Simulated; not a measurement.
# PbCsCl3, PBE: a self-consistent calculation at fixed positions

Program: an electronic-structure code (development build), plane waves with its own PAW datasets. The cell is a known structure type with other elements put in, at an estimated volume. It was generated, and needn't be a real material.

## Input

Lengths are in Å, energies in eV and positions fractional. Keys for the starting density, mixing and convergence are left out.

```yaml
crystal:
  lattice:
    - [5.458733, 0.0, 0.0]
    - [0.0, 5.458733, 0.0]
    - [0.0, 0.0, 5.458733]
  atoms:
    - { symbol: Pb, position: [0.5, 0.5, 0.5] }
    - { symbol: Cs, position: [0.0, 0.0, 0.0] }
    - { symbol: Cl, position: [0.0, 0.5, 0.5] }
    - { symbol: Cl, position: [0.5, 0.0, 0.5] }
    - { symbol: Cl, position: [0.5, 0.5, 0.0] }
kpoints:
  mp_grid: { grid: [4, 4, 4], shift: [0.5, 0.5, 0.5] }
magnetization:
  spin_polarized: false
scf:
  occupations: { method: fermi_dirac }
  lower_state_search: "off"
hamiltonian:
  pseudopotentials: { kind: paw }
  xc: pbe
basis:
  ecutwfc: 420
```

## Result

- Free energy: -20823.0525 eV per cell, -4164.6105 eV per atom (its zero depends on the PAW datasets)
- Energy extrapolated to zero smearing: -20823.0525 eV per cell
- Valence electrons: 44
- k-points at the start of the run: 4
- Spin: not polarised

Electrons near each atom are the smooth valence density's integral over a sphere (radii in Å: Pb 1.40, Cs 1.40, Cl 1.28). The spheres may overlap, only waves up to 11 Å⁻¹ are summed, and the values aren't ionic charges.

| Atom | Electrons |
|---|---|
| Pb 1 | 11.94 |
| Cs 2 | 6.67 |
| Cl 3 | 6.24 |
| Cl 4 | 6.24 |
| Cl 5 | 6.24 |

Long-wave Fourier components of the smooth valence density, as its integral over the cell times exp(-iG·r), in electrons:

| h k l | d, Å | Re | Im |
|---|---|---|---|
| 0 0 1 | 5.459 | -10.7 | 0.00 |
| 0 1 0 | 5.459 | -10.7 | 0.00 |
| 1 0 0 | 5.459 | -10.7 | 0.00 |
| 0 1 1 | 3.860 | 8.95 | 0.00 |
| 0 1 -1 | 3.860 | 8.95 | 0.00 |
| 1 0 1 | 3.860 | 8.95 | 0.00 |
| 1 0 -1 | 3.860 | 8.95 | 0.00 |
| 1 1 0 | 3.860 | 8.95 | 0.00 |
| 1 -1 0 | 3.860 | 8.95 | 0.00 |
| 1 1 1 | 3.152 | 6.82 | 0.00 |
| 1 1 -1 | 3.152 | 6.82 | 0.00 |
| 1 -1 1 | 3.152 | 6.82 | 0.00 |
| 1 -1 -1 | 3.152 | 6.82 | 0.00 |
| 0 0 2 | 2.729 | 18.3 | 0.00 |

This state isn't known to be the ground state.
